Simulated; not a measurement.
# TbSi2Cu2, PBE +U: a self-consistent calculation at fixed positions

Program: an electronic-structure code (development build), plane waves with its own PAW datasets. The cell is a known structure type with other elements put in, then strained and with its atoms displaced. It was generated, and needn't be a real material.

## Input

Lengths are in Å, energies in eV and positions fractional. Keys for the starting density, mixing and convergence are left out.

```yaml
crystal:
  lattice:
    - [0.053779, 3.871665, -0.039058]
    - [3.920089, 0.053779, 0.018481]
    - [1.962944, 2.013425, -5.034371]
  atoms:
    - { symbol: Tb, position: [0.001993, 0.008423, 0.00217], spin: 6, spin_axis: [0.27353, 0.66862, -0.69147] }
    - { symbol: Si, position: [0.381092, 0.405323, 0.207594] }
    - { symbol: Si, position: [0.615614, 0.591903, 0.78803] }
    - { symbol: Cu, position: [0.752419, 0.234983, 0.504492], spin: 1, spin_axis: [-0.354, 0.16005, 0.92145] }
    - { symbol: Cu, position: [0.268338, 0.768142, 0.497219], spin: 1, spin_axis: [0.27353, 0.66862, -0.69147] }
kpoints:
  mp_grid: { grid: [5, 5, 4], shift: [0.0, 0.5, 0.0] }
magnetization:
  noncollinear: true
  spin_orbit: false
scf:
  occupations: { method: fermi_dirac }
hamiltonian:
  pseudopotentials: { kind: paw }
  xc: pbe
  hubbard:
    projectors: all-electron-ortho-atomic
    sites:
      - { species: Cu, l: d, u_eff: 3.86 }
      - { species: Tb, l: f, u_eff: 5.46 }
basis:
  ecutwfc: 420
```

## Result

- Free energy: -24466.7741 eV per cell, -4893.3548 eV per atom (its zero depends on the PAW datasets)
- Energy extrapolated to zero smearing: -24466.7553 eV per cell
- Valence electrons: 65
- k-points at the start of the run: 100
- Spin: spinor wavefunctions
- Total spin moment of the cell: about (1.7, 4.1, -4.2) μB

Electrons near each atom are the smooth valence density's integral over a sphere (radii in Å: Tb 1.40, Si 1.40, Cu 1.40). The spheres may overlap, only waves up to 11 Å⁻¹ are summed, and the values aren't ionic charges. The spin moments are the program's own, under a smooth weight round each atom that overlaps its neighbours', so an atom can show some of a neighbour's spin and they needn't add up to the total.

| Atom | Electrons | Spin moment (x, y, z), μB |
|---|---|---|
| Tb 1 | 16.85 | 1.59, 3.90, -4.03 |
| Si 2 | 3.82 | 0.00, -0.01, 0.01 |
| Si 3 | 3.83 | 0.00, -0.01, 0.01 |
| Cu 4 | 18.83 | 0.00, 0.00, 0.00 |
| Cu 5 | 18.82 | 0.00, 0.00, 0.00 |

Eigenvalues of the Hubbard occupation matrices (spin and orbital together):

- Tb 1 4f: 0.00 0.00 0.01 0.01 0.01 0.01 0.99 1.00 1.00 1.00 1.00 1.00 1.00 1.00
- Cu 4 3d: 0.96 0.97 0.97 0.97 0.98 0.98 0.98 0.98 0.98 0.99
- Cu 5 3d: 0.96 0.97 0.97 0.97 0.98 0.98 0.98 0.98 0.98 0.99

Long-wave Fourier components of the smooth valence density, as its integral over the cell times exp(-iG·r), in electrons:

| h k l | d, Å | Re | Im |
|---|---|---|---|
| 0 0 1 | 5.023 | -17.5 | -0.01 |
| 0 1 0 | 3.663 | 13.5 | -0.77 |
| 0 1 1 | 3.639 | 7.97 | -0.90 |
| 1 0 1 | 3.636 | 11.1 | -0.48 |
| 1 0 0 | 3.587 | 8.97 | -0.09 |
| 1 1 1 | 2.793 | -15.4 | 1.47 |
| 1 -1 0 | 2.716 | -15.7 | 1.97 |
| 0 1 -1 | 2.558 | 6.90 | -0.38 |
| 1 0 2 | 2.558 | 10.2 | -0.37 |
| 0 1 2 | 2.534 | 11.9 | -0.81 |
| 0 0 2 | 2.512 | 35.4 | -0.58 |
| 1 0 -1 | 2.507 | 12.2 | -0.10 |
| 1 1 2 | 2.449 | 35.8 | -3.10 |
| 1 1 0 | 2.433 | 35.4 | -2.55 |

This state isn't known to be the ground state. An open f shell has many self-consistent states, and a run often ends in a higher one.
